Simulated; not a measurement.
# O4C4H2Li2, a composed functional: a self-consistent calculation at fixed positions

Program: an electronic-structure code (development build), plane waves with its own PAW datasets. The cell is a slab in vacuum. It was generated, and needn't be a real material.

## Input

Lengths are in Å, energies in eV and positions fractional. Keys for the starting density, mixing and convergence are left out.

```yaml
crystal:
  lattice:
    - [5.330851, 0.0, 0.0]
    - [-1.429357, -7.03414, 0.0]
    - [0.0, 0.0, 19.62915721]
  atoms:
    - { symbol: O, position: [0.561285, 0.221028, 0.56697071] }
    - { symbol: O, position: [0.020448, 0.698759, 0.49924479] }
    - { symbol: O, position: [0.270798, 0.379215, 0.43714969] }
    - { symbol: O, position: [0.650817, 0.618597, 0.47504662] }
    - { symbol: C, position: [0.047009, 0.22422, 0.43925227] }
    - { symbol: C, position: [0.845053, 0.748367, 0.47723956] }
    - { symbol: C, position: [0.02255, 0.0508, 0.46683332] }
    - { symbol: C, position: [0.847952, 0.923369, 0.45711408] }
    - { symbol: H, position: [0.210981, 0.020307, 0.48904117] }
    - { symbol: H, position: [0.662492, 0.962456, 0.43302929] }
    - { symbol: Li, position: [0.602908, 0.354856, 0.47391619] }
    - { symbol: Li, position: [0.314416, 0.631624, 0.43681797] }
kpoints:
  mp_grid: { grid: [4, 3, 1], shift: [0.0, 0.5, 0.0] }
magnetization:
  spin_polarized: false
scf:
  occupations: { method: gaussian, width: 0.113 }
  lower_state_search: "off"
hamiltonian:
  pseudopotentials: { kind: paw }
  xc: { exchange: r2scan, correlation: pbesol }
efield:
  axis: 3
  dipole_correction: true
basis:
  ecutwfc: 500
```

## Result

- Free energy: -3721.6949 eV per cell, -310.1412 eV per atom (its zero depends on the PAW datasets)
- Energy extrapolated to zero smearing: -3721.6468 eV per cell
- Valence electrons: 48
- k-points at the start of the run: 7
- Spin: not polarised

Electrons near each atom are the smooth valence density's integral over a sphere (radii in Å: O 0.95, C 1.06, H 0.66, Li 1.40). The spheres may overlap, only waves up to 11 Å⁻¹ are summed, and the values aren't ionic charges.

| Atom | Electrons |
|---|---|
| O 1 | 5.24 |
| O 2 | 6.19 |
| O 3 | 5.70 |
| O 4 | 6.08 |
| C 5 | 4.18 |
| C 6 | 6.58 |
| C 7 | 5.20 |
| C 8 | 5.21 |
| H 9 | 0.78 |
| H 10 | 0.78 |
| Li 11 | 3.32 |
| Li 12 | 3.38 |

Long-wave Fourier components of the smooth valence density, as its integral over the cell times exp(-iG·r), in electrons:

| h k l | d, Å | Re | Im |
|---|---|---|---|
| 0 0 1 | 19.629 | -45.5 | -6.56 |
| 0 0 2 | 9.815 | 38.6 | 12.2 |
| 0 1 0 | 7.034 | -3.75 | 0.03 |
| 0 1 1 | 6.622 | 4.85 | 0.59 |
| 0 1 -1 | 6.622 | 2.41 | -2.37 |
| 0 0 3 | 6.543 | -28.8 | -16.1 |
| 0 1 2 | 5.717 | -5.57 | 0.54 |
| 0 1 -2 | 5.717 | -0.98 | 5.87 |
| 1 0 0 | 5.224 | 3.39 | 3.56 |
| 1 0 1 | 5.048 | -5.46 | -6.85 |
| 1 0 -1 | 5.048 | -1.75 | -0.58 |
| 0 0 4 | 4.907 | 18.1 | 18.2 |
| 0 1 3 | 4.791 | 5.86 | -2.94 |
| 0 1 -3 | 4.791 | -0.35 | -9.62 |

This state isn't known to be the ground state.
